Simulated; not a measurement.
# As8Zn8, a composed functional: a self-consistent calculation at fixed positions

Program: an electronic-structure code (development build), plane waves with its own PAW datasets. The cell is strained, with displaced atoms. It was generated, and needn't be a real material.

## Input

Lengths are in Å, energies in eV and positions fractional. Keys for the starting density, mixing and convergence are left out.

```yaml
crystal:
  lattice:
    - [5.616695, -0.061545, 0.011086]
    - [-0.078927, 7.249188, 0.011999]
    - [0.014768, 0.012464, 7.524125]
  atoms:
    - { symbol: As, position: [0.111332, 0.080873, 0.125318] }
    - { symbol: As, position: [0.369596, 0.938222, 0.610068] }
    - { symbol: As, position: [0.654797, 0.447912, 0.884008] }
    - { symbol: As, position: [0.882842, 0.586729, 0.38595] }
    - { symbol: As, position: [0.829593, 0.94154, 0.889498] }
    - { symbol: As, position: [0.650563, 0.081977, 0.42334] }
    - { symbol: As, position: [0.377961, 0.592637, 0.102102] }
    - { symbol: As, position: [0.131804, 0.414565, 0.601762] }
    - { symbol: Zn, position: [0.567114, 0.632605, 0.632349] }
    - { symbol: Zn, position: [0.962503, 0.408644, 0.124388] }
    - { symbol: Zn, position: [0.060187, 0.876559, 0.357427] }
    - { symbol: Zn, position: [0.463193, 0.119401, 0.83588] }
    - { symbol: Zn, position: [0.50797, 0.348537, 0.376602] }
    - { symbol: Zn, position: [0.021552, 0.635069, 0.879051] }
    - { symbol: Zn, position: [0.955699, 0.145406, 0.646292] }
    - { symbol: Zn, position: [0.543115, 0.87611, 0.110989] }
kpoints:
  mp_grid: { grid: [3, 3, 3], shift: [0.0, 0.0, 0.5] }
magnetization:
  spin_polarized: false
scf:
  occupations: { method: cold, width: 0.2357 }
  lower_state_search: "off"
hamiltonian:
  pseudopotentials: { kind: paw }
  xc: { exchange: { slater: 0.45, rpbe: 0.55 }, correlation: pbe }
basis:
  ecutwfc: 420
```

## Result

- Free energy: -64638.8625 eV per cell, -4039.9289 eV per atom (its zero depends on the PAW datasets)
- Energy extrapolated to zero smearing: -64638.8730 eV per cell
- Valence electrons: 216
- k-points at the start of the run: 14
- Spin: not polarised

Electrons near each atom are the smooth valence density's integral over a sphere (radii in Å: As 1.40, Zn 1.40). The spheres may overlap, only waves up to 11 Å⁻¹ are summed, and the values aren't ionic charges.

| Atom | Electrons |
|---|---|
| As 1 | 14.04 |
| As 2 | 14.33 |
| As 3 | 14.19 |
| As 4 | 14.19 |
| As 5 | 14.23 |
| As 6 | 14.37 |
| As 7 | 14.13 |
| As 8 | 14.14 |
| Zn 9 | 11.28 |
| Zn 10 | 11.39 |
| Zn 11 | 11.43 |
| Zn 12 | 11.43 |
| Zn 13 | 11.38 |
| Zn 14 | 11.32 |
| Zn 15 | 11.57 |
| Zn 16 | 11.40 |

Long-wave Fourier components of the smooth valence density, as its integral over the cell times exp(-iG·r), in electrons:

| h k l | d, Å | Re | Im |
|---|---|---|---|
| 0 0 1 | 7.524 | -1.60 | 4.40 |
| 0 1 0 | 7.248 | 1.63 | 0.58 |
| 1 0 0 | 5.616 | 1.54 | 10.3 |
| 0 1 1 | 5.229 | 0.34 | 11.3 |
| 0 1 -1 | 5.211 | -7.41 | 6.22 |
| 1 0 1 | 4.509 | -3.14 | -5.18 |
| 1 0 -1 | 4.492 | 6.22 | 8.43 |
| 1 -1 0 | 4.487 | -6.19 | -1.07 |
| 1 1 0 | 4.393 | -4.89 | -5.01 |
| 1 -1 1 | 3.856 | 4.50 | 6.37 |
| 1 -1 -1 | 3.852 | 13.5 | 7.26 |
| 1 1 1 | 3.802 | 8.08 | -10.7 |
| 1 1 -1 | 3.785 | 4.73 | 3.60 |
| 0 0 2 | 3.762 | 12.7 | -2.10 |

This state isn't known to be the ground state.
